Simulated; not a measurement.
# Nb3Ag6, a composed functional: a self-consistent calculation at fixed positions

Program: an electronic-structure code (development build), plane waves with its own PAW datasets. The cell is a known structure type with other elements put in, at an estimated volume. It was generated, and needn't be a real material.

## Input

Lengths are in Å, energies in eV and positions fractional. Keys for the starting density, mixing and convergence are left out.

```yaml
crystal:
  lattice:
    - [5.166976, 0.0, 0.0]
    - [-2.583488, 4.474737, 0.0]
    - [0.0, 0.0, 7.068003]
  atoms:
    - { symbol: Nb, position: [0.5, 0.0, 0.5] }
    - { symbol: Nb, position: [0.5, 0.5, 0.83333] }
    - { symbol: Nb, position: [0.0, 0.5, 0.16667] }
    - { symbol: Ag, position: [0.1599, 0.3198, 0.5] }
    - { symbol: Ag, position: [0.8401, 0.1599, 0.83333] }
    - { symbol: Ag, position: [0.6802, 0.8401, 0.16667] }
    - { symbol: Ag, position: [0.8401, 0.6802, 0.5] }
    - { symbol: Ag, position: [0.1599, 0.8401, 0.83333] }
    - { symbol: Ag, position: [0.3198, 0.1599, 0.16667] }
kpoints:
  mp_grid: { grid: [4, 4, 3], shift: [0.0, 0.0, 0.5] }
magnetization:
  spin_polarized: false
scf:
  occupations: { method: fermi_dirac }
  lower_state_search: "off"
hamiltonian:
  pseudopotentials: { kind: paw }
  xc: { exchange: pbe, correlation: lda }
basis:
  ecutwfc: 420
```

## Result

- Free energy: -59650.8961 eV per cell, -6627.8773 eV per atom (its zero depends on the PAW datasets)
- Energy extrapolated to zero smearing: -59650.7748 eV per cell
- Valence electrons: 153
- k-points at the start of the run: 8
- Spin: not polarised

Electrons near each atom are the smooth valence density's integral over a sphere (radii in Å: Nb 1.40, Ag 1.40). The spheres may overlap, only waves up to 11 Å⁻¹ are summed, and the values aren't ionic charges.

| Atom | Electrons |
|---|---|
| Nb 1 | 11.17 |
| Nb 2 | 11.17 |
| Nb 3 | 11.17 |
| Ag 4 | 18.26 |
| Ag 5 | 18.26 |
| Ag 6 | 18.26 |
| Ag 7 | 18.26 |
| Ag 8 | 18.26 |
| Ag 9 | 18.26 |

Long-wave Fourier components of the smooth valence density, as its integral over the cell times exp(-iG·r), in electrons:

| h k l | d, Å | Re | Im |
|---|---|---|---|
| 0 1 0 | 4.475 | 10.8 | 0.00 |
| 1 0 0 | 4.475 | 10.8 | 0.00 |
| 1 -1 0 | 4.475 | 10.8 | 0.00 |
| 0 1 1 | 3.781 | 11.1 | 0.00 |
| 0 1 -1 | 3.781 | 11.1 | 0.00 |
| 1 0 1 | 3.781 | -5.56 | 9.62 |
| 1 0 -1 | 3.781 | -5.56 | -9.62 |
| 1 -1 1 | 3.781 | -5.56 | -9.62 |
| 1 -1 -1 | 3.781 | -5.56 | 9.62 |
| 0 1 2 | 2.773 | -10.7 | 0.00 |
| 0 1 -2 | 2.773 | -10.7 | 0.00 |
| 1 0 2 | 2.773 | 5.34 | 9.24 |
| 1 0 -2 | 2.773 | 5.34 | -9.24 |
| 1 -1 2 | 2.773 | 5.34 | -9.24 |

This state isn't known to be the ground state.
